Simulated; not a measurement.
# In4S4, PBEsol: a self-consistent calculation at fixed positions

Program: an electronic-structure code (development build), plane waves with its own PAW datasets. The cell is a slab in vacuum. It was generated, and needn't be a real material.

## Input

Lengths are in Å, energies in eV and positions fractional. Keys for the starting density, mixing and convergence are left out.

```yaml
crystal:
  lattice:
    - [3.748699, 0.0, 0.0]
    - [-0.338281, -10.790525, 0.0]
    - [0.0, 0.0, 20.23182449]
  atoms:
    - { symbol: In, position: [0.9495, 0.117706, 0.4615104] }
    - { symbol: In, position: [0.546693, 0.606175, 0.53385291] }
    - { symbol: In, position: [0.022495, 0.870703, 0.44137256] }
    - { symbol: In, position: [0.476399, 0.356799, 0.55862744] }
    - { symbol: S, position: [0.001624, 0.346465, 0.45194643] }
    - { symbol: S, position: [0.510526, 0.840453, 0.5418607] }
    - { symbol: S, position: [0.998356, 0.639325, 0.44346594] }
    - { symbol: S, position: [0.506964, 0.123935, 0.5460687] }
kpoints:
  mp_grid: { grid: [5, 2, 1], shift: [0.5, 0.5, 0.0] }
magnetization:
  spin_polarized: false
scf:
  occupations: { method: fermi_dirac }
hamiltonian:
  pseudopotentials: { kind: paw }
  xc: pbesol
basis:
  ecutwfc: 420
```

## Result

- Free energy: -25641.6840 eV per cell, -3205.2105 eV per atom (its zero depends on the PAW datasets)
- Energy extrapolated to zero smearing: -25641.6543 eV per cell
- Valence electrons: 76
- k-points at the start of the run: 5
- Spin: not polarised

Electrons near each atom are the smooth valence density's integral over a sphere (radii in Å: In 1.40, S 1.32). The spheres may overlap, only waves up to 11 Å⁻¹ are summed, and the values aren't ionic charges.

| Atom | Electrons |
|---|---|
| In 1 | 11.55 |
| In 2 | 11.44 |
| In 3 | 11.42 |
| In 4 | 11.38 |
| S 5 | 5.17 |
| S 6 | 5.17 |
| S 7 | 5.24 |
| S 8 | 5.29 |

Long-wave Fourier components of the smooth valence density, as its integral over the cell times exp(-iG·r), in electrons:

| h k l | d, Å | Re | Im |
|---|---|---|---|
| 0 0 1 | 20.232 | -71.4 | -0.97 |
| 0 1 0 | 10.790 | 0.45 | -0.87 |
| 0 0 2 | 10.116 | 58.5 | 1.62 |
| 0 1 1 | 9.521 | 2.54 | -4.74 |
| 0 1 -1 | 9.521 | -3.43 | 6.35 |
| 0 1 2 | 7.380 | -4.60 | 9.64 |
| 0 1 -2 | 7.380 | 5.45 | -10.9 |
| 0 0 3 | 6.744 | -40.5 | -1.76 |
| 0 1 3 | 5.719 | 5.17 | -13.2 |
| 0 1 -3 | 5.719 | -5.86 | 13.9 |
| 0 2 0 | 5.395 | -3.80 | -0.48 |
| 0 2 1 | 5.213 | 3.13 | 1.11 |
| 0 2 -1 | 5.213 | 3.83 | 1.26 |
| 0 0 4 | 5.058 | 21.1 | 1.40 |

This state isn't known to be the ground state.
